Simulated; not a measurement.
# Er2O2I2, PBEsol: a self-consistent calculation at fixed positions

Program: an electronic-structure code (development build), plane waves with its own PAW datasets. The cell is a known structure type with other elements put in, at an estimated volume. It was generated, and needn't be a real material.

## Input

Lengths are in Å, energies in eV and positions fractional. Keys for the starting density, mixing and convergence are left out.

```yaml
crystal:
  lattice:
    - [3.974115, 0.0, 0.0]
    - [0.0, 3.974115, 0.0]
    - [0.0, 0.0, 8.751875]
  atoms:
    - { symbol: Er, position: [0.0, 0.5, 0.135] }
    - { symbol: Er, position: [0.5, 0.0, 0.865] }
    - { symbol: O, position: [0.0, 0.0, 0.0] }
    - { symbol: O, position: [0.5, 0.5, 0.0] }
    - { symbol: I, position: [0.0, 0.5, 0.66] }
    - { symbol: I, position: [0.5, 0.0, 0.34] }
kpoints:
  mp_grid: { grid: [5, 5, 2], shift: [0.0, 0.0, 0.5] }
magnetization:
  spin_polarized: true
  magnetic_field: -238.69
scf:
  occupations: { method: fermi_dirac }
hamiltonian:
  pseudopotentials: { kind: paw }
  xc: pbesol
basis:
  ecutwfc: 420
```

## Result

- Free energy: -39943.0382 eV per cell, -6657.1730 eV per atom (its zero depends on the PAW datasets)
- Energy extrapolated to zero smearing: -39942.9679 eV per cell
- Valence electrons: 90
- k-points at the start of the run: 25 (the crystal's symmetry wasn't imposed)
- Spin: collinear
- Total spin moment of the cell: about -6.0 μB

Electrons near each atom are the smooth valence density's integral over a sphere (radii in Å: Er 1.40, O 0.95, I 1.40). The spheres may overlap, only waves up to 11 Å⁻¹ are summed, and the values aren't ionic charges. The spin moments are the program's own, from other spheres that don't overlap.

| Atom | Electrons | Spin moment, μB |
|---|---|---|
| Er 1 | 19.88 | -2.79 |
| Er 2 | 19.88 | -2.79 |
| O 3 | 5.65 | -0.10 |
| O 4 | 5.65 | -0.10 |
| I 5 | 15.13 | -0.06 |
| I 6 | 15.13 | -0.06 |

Long-wave Fourier components of the smooth valence density, as the integral over the cell of the density times exp(-iG·r), in electrons:

| h k l | d, Å | Re | Im |
|---|---|---|---|
| 0 0 1 | 8.752 | 22.0 | 0.00 |
| 0 0 2 | 4.376 | -4.68 | 0.00 |
| 0 1 1 | 3.619 | 0.00 | 4.22 |
| 0 1 -1 | 3.619 | 0.00 | -4.22 |
| 1 0 1 | 3.619 | 0.01 | -4.22 |
| 1 0 -1 | 3.619 | -0.01 | 4.22 |
| 0 1 2 | 2.942 | 0.00 | 46.3 |
| 0 1 -2 | 2.942 | 0.00 | -46.3 |
| 1 0 2 | 2.942 | 0.01 | -46.3 |
| 1 0 -2 | 2.942 | -0.01 | 46.3 |
| 0 0 3 | 2.917 | 4.94 | 0.00 |
| 1 1 0 | 2.810 | -37.9 | -0.02 |
| 1 -1 0 | 2.810 | -37.9 | -0.02 |
| 1 1 1 | 2.676 | 0.44 | -0.01 |

This state isn't known to be the ground state. An open f shell has many self-consistent states, and a run often ends in a higher one.
